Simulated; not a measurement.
# Zn2YB2, r2SCAN: a self-consistent calculation at fixed positions

Program: an electronic-structure code (development build), plane waves with its own PAW datasets. The cell is a known structure type with other elements put in, then strained and with its atoms displaced. It was generated, and needn't be a real material.

## Input

Lengths are in Å, energies in eV and positions fractional. Keys for the starting density, mixing and convergence are left out.

```yaml
crystal:
  lattice:
    - [-0.058006, 3.67035, 0.00483]
    - [3.68563, -0.058006, -0.016662]
    - [1.836261, 1.799664, -5.096581]
  atoms:
    - { symbol: Zn, position: [0.744601, 0.271964, 0.489726] }
    - { symbol: Zn, position: [0.254489, 0.760768, 0.510041] }
    - { symbol: "Y", position: [0.002016, 0.99257, 0.007525] }
    - { symbol: B, position: [0.385257, 0.367138, 0.254211] }
    - { symbol: B, position: [0.618532, 0.636193, 0.747562] }
kpoints:
  mp_grid: { grid: [5, 5, 4], shift: [0.0, 0.5, 0.5] }
magnetization:
  spin_polarized: false
scf:
  occupations: { method: fermi_dirac, width: 0.0312 }
  lower_state_search: "off"
hamiltonian:
  pseudopotentials: { kind: paw }
  xc: r2scan
basis:
  ecutwfc: 500
```

## Result

- Free energy: -10824.4639 eV per cell, -2164.8928 eV per atom (its zero depends on the PAW datasets)
- Energy extrapolated to zero smearing: -10824.4617 eV per cell
- Valence electrons: 41
- k-points at the start of the run: 50
- Spin: not polarised

Electrons near each atom are the smooth valence density's integral over a sphere (radii in Å: Zn 1.40, Y 1.40, B 1.15). The spheres may overlap, only waves up to 11 Å⁻¹ are summed, and the values aren't ionic charges.

| Atom | Electrons |
|---|---|
| Zn 1 | 11.87 |
| Zn 2 | 11.87 |
| Y 3 | 8.87 |
| B 4 | 2.64 |
| B 5 | 2.62 |

Long-wave Fourier components of the smooth valence density, as its integral over the cell times exp(-iG·r), in electrons:

| h k l | d, Å | Re | Im |
|---|---|---|---|
| 0 0 1 | 5.090 | -12.8 | -0.41 |
| 0 1 1 | 3.474 | 3.04 | 0.10 |
| 0 1 0 | 3.454 | 3.15 | 0.38 |
| 1 0 0 | 3.454 | 2.96 | -0.05 |
| 1 0 1 | 3.449 | 5.55 | -0.32 |
| 1 -1 0 | 2.642 | -9.05 | -1.93 |
| 1 1 1 | 2.560 | -9.11 | 1.42 |
| 0 0 2 | 2.545 | 17.3 | -0.36 |
| 0 1 2 | 2.507 | 6.91 | -0.36 |
| 1 0 -1 | 2.494 | 4.94 | 0.13 |
| 1 0 2 | 2.488 | 3.17 | -0.48 |
| 0 1 -1 | 2.485 | 7.02 | 0.22 |
| 1 -1 -1 | 2.353 | 18.3 | 1.49 |
| 1 -1 1 | 2.337 | 17.7 | 1.13 |

This state isn't known to be the ground state.
